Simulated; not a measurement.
# BiNaF6, BLYP with spin-orbit coupling: a self-consistent calculation at fixed positions

Program: an electronic-structure code (development build), plane waves with its own PAW datasets. The cell matches entry 1527497 of the Crystallography Open Database, at 1.038 times its volume per atom.

## Input

Lengths are in Å, energies in eV and positions fractional. Keys for the starting density, mixing and convergence are left out.

```yaml
crystal:
  lattice:
    - [5.537207, 0.0, 0.0]
    - [-2.768604, 4.795365, 0.0]
    - [0.0, -3.196907, 5.117289]
  atoms:
    - { symbol: Bi, position: [0.0, 0.0, 0.0] }
    - { symbol: Na, position: [0.5, 0.0, 0.5] }
    - { symbol: F, position: [0.399, 0.214, 0.24] }
    - { symbol: F, position: [0.026, 0.425, 0.24] }
    - { symbol: F, position: [0.815, 0.841, 0.24] }
    - { symbol: F, position: [0.601, 0.786, 0.76] }
    - { symbol: F, position: [0.974, 0.575, 0.76] }
    - { symbol: F, position: [0.185, 0.159, 0.76] }
kpoints:
  mp_grid: { grid: [4, 5, 4], shift: [0.5, 0.5, 0.5] }
magnetization:
  noncollinear: true
  spin_orbit: true
scf:
  occupations: { method: gaussian, width: 0.1612 }
hamiltonian:
  pseudopotentials: { kind: paw_fr }
  xc: blyp
total_charge: 1
basis:
  ecutwfc: 420
```

## Result

- Free energy: -18821.2085 eV per cell, -2352.6511 eV per atom (its zero depends on the PAW datasets)
- Energy extrapolated to zero smearing: -18821.1324 eV per cell
- Valence electrons: 65
- k-points at the start of the run: 40
- Spin: spinor wavefunctions, with every site's spin moment under 0.01 μB

Electrons near each atom are the smooth valence density's integral over a sphere (radii in Å: Bi 1.40, Na 1.40, F 0.96). The spheres may overlap, only waves up to 11 Å⁻¹ are summed, and the values aren't ionic charges.

| Atom | Electrons |
|---|---|
| Bi 1 | 12.99 |
| Na 2 | 8.11 |
| F 3 | 6.57 |
| F 4 | 6.57 |
| F 5 | 6.57 |
| F 6 | 6.57 |
| F 7 | 6.57 |
| F 8 | 6.57 |

Long-wave Fourier components of the smooth valence density, as its integral over the cell times exp(-iG·r), in electrons:

| h k l | d, Å | Re | Im |
|---|---|---|---|
| 0 0 1 | 5.117 | 5.83 | 0.00 |
| 0 1 -1 | 4.577 | 10.3 | 0.00 |
| 1 0 0 | 4.577 | 10.3 | 0.00 |
| 1 -1 0 | 4.577 | 10.3 | 0.00 |
| 0 1 0 | 4.067 | 15.6 | 0.00 |
| 1 -1 1 | 4.067 | 15.6 | 0.00 |
| 1 0 -1 | 4.067 | 15.6 | 0.00 |
| 0 1 -2 | 2.996 | 16.5 | 0.00 |
| 1 -1 -1 | 2.996 | 16.5 | 0.00 |
| 1 0 1 | 2.996 | 16.5 | 0.00 |
| 1 1 -1 | 2.769 | -0.03 | 0.00 |
| 1 -2 1 | 2.769 | -0.03 | 0.00 |
| 2 -1 0 | 2.769 | -0.03 | 0.00 |
| 0 1 1 | 2.586 | -5.59 | 0.00 |

A later search on this cell and these settings reached a state 5.5 meV per atom lower, so the state above isn't the ground state.
